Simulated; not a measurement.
# NbAsO4, HSE06: a self-consistent calculation at fixed positions

Program: an electronic-structure code (development build), plane waves with its own PAW datasets. The cell is a known structure type with other elements put in, at an estimated volume. It was generated, and needn't be a real material.

## Input

Lengths are in Å, energies in eV and positions fractional. Keys for the starting density, mixing and convergence are left out.

```yaml
crystal:
  lattice:
    - [-2.483136, 2.483136, 3.364903]
    - [2.483136, -2.483136, 3.364903]
    - [2.483136, 2.483136, -3.364903]
  atoms:
    - { symbol: Nb, position: [0.0, 0.0, 0.0], spin: 1.0 }
    - { symbol: As, position: [0.25, 0.75, 0.5], spin: 0.0 }
    - { symbol: O, position: [0.389, 0.35, 0.503], spin: 0.0 }
    - { symbol: O, position: [0.65, 0.153, 0.039], spin: 0.0 }
    - { symbol: O, position: [0.847, 0.886, 0.497], spin: 0.0 }
    - { symbol: O, position: [0.114, 0.611, 0.961], spin: 0.0 }
kpoints:
  mp_grid: { grid: [3, 3, 3], shift: [0, 0, 0] }
magnetization:
  spin_polarized: true
scf:
  occupations: { method: gaussian, width: 0.0176 }
hamiltonian:
  pseudopotentials: { kind: paw }
  xc: hse06
basis:
  ecutwfc: 420
```

## Result

The hybrid ran on the mesh above. Its free energy and density were then corrected to a 5×5×5 mesh, by adding the change that a PBE run showed between the two meshes.

- Free energy: -11677.2318 eV per cell, -1946.2053 eV per atom (its zero depends on the PAW datasets)
- Valence electrons: 52
- k-points at the start of the run: 6
- Spin: collinear, with every site's spin moment under 0.01 μB

Electrons near each atom are the smooth valence density's integral over a sphere (radii in Å: Nb 1.40, As 1.40, O 0.95). The spheres may overlap, only waves up to 11 Å⁻¹ are summed, and the values aren't ionic charges.

| Atom | Electrons |
|---|---|
| Nb 1 | 11.84 |
| As 2 | 13.89 |
| O 3 | 5.64 |
| O 4 | 5.64 |
| O 5 | 5.64 |
| O 6 | 5.64 |

Long-wave Fourier components of the smooth valence density, as its integral over the cell times exp(-iG·r), in electrons:

| h k l | d, Å | Re | Im |
|---|---|---|---|
| 0 1 0 | 3.996 | 8.23 | 9.63 |
| 0 1 -1 | 3.996 | 8.23 | -9.63 |
| 1 0 0 | 3.996 | 8.23 | -9.63 |
| 1 0 -1 | 3.996 | 8.23 | 9.63 |
| 0 0 1 | 3.512 | -3.45 | 0.00 |
| 1 -1 0 | 3.512 | -3.45 | 0.00 |
| 1 1 -1 | 3.365 | -1.34 | 0.00 |
| 1 -1 1 | 2.483 | -1.08 | 0.00 |
| 1 -1 -1 | 2.483 | -1.08 | 0.00 |
| 0 2 -1 | 2.430 | 13.7 | -14.9 |
| 1 1 0 | 2.430 | 13.7 | 14.9 |
| 1 1 -2 | 2.430 | 13.7 | 14.9 |
| 2 0 -1 | 2.430 | 13.7 | -14.9 |
| 0 1 1 | 2.109 | 1.95 | -8.56 |

This state isn't known to be the ground state.
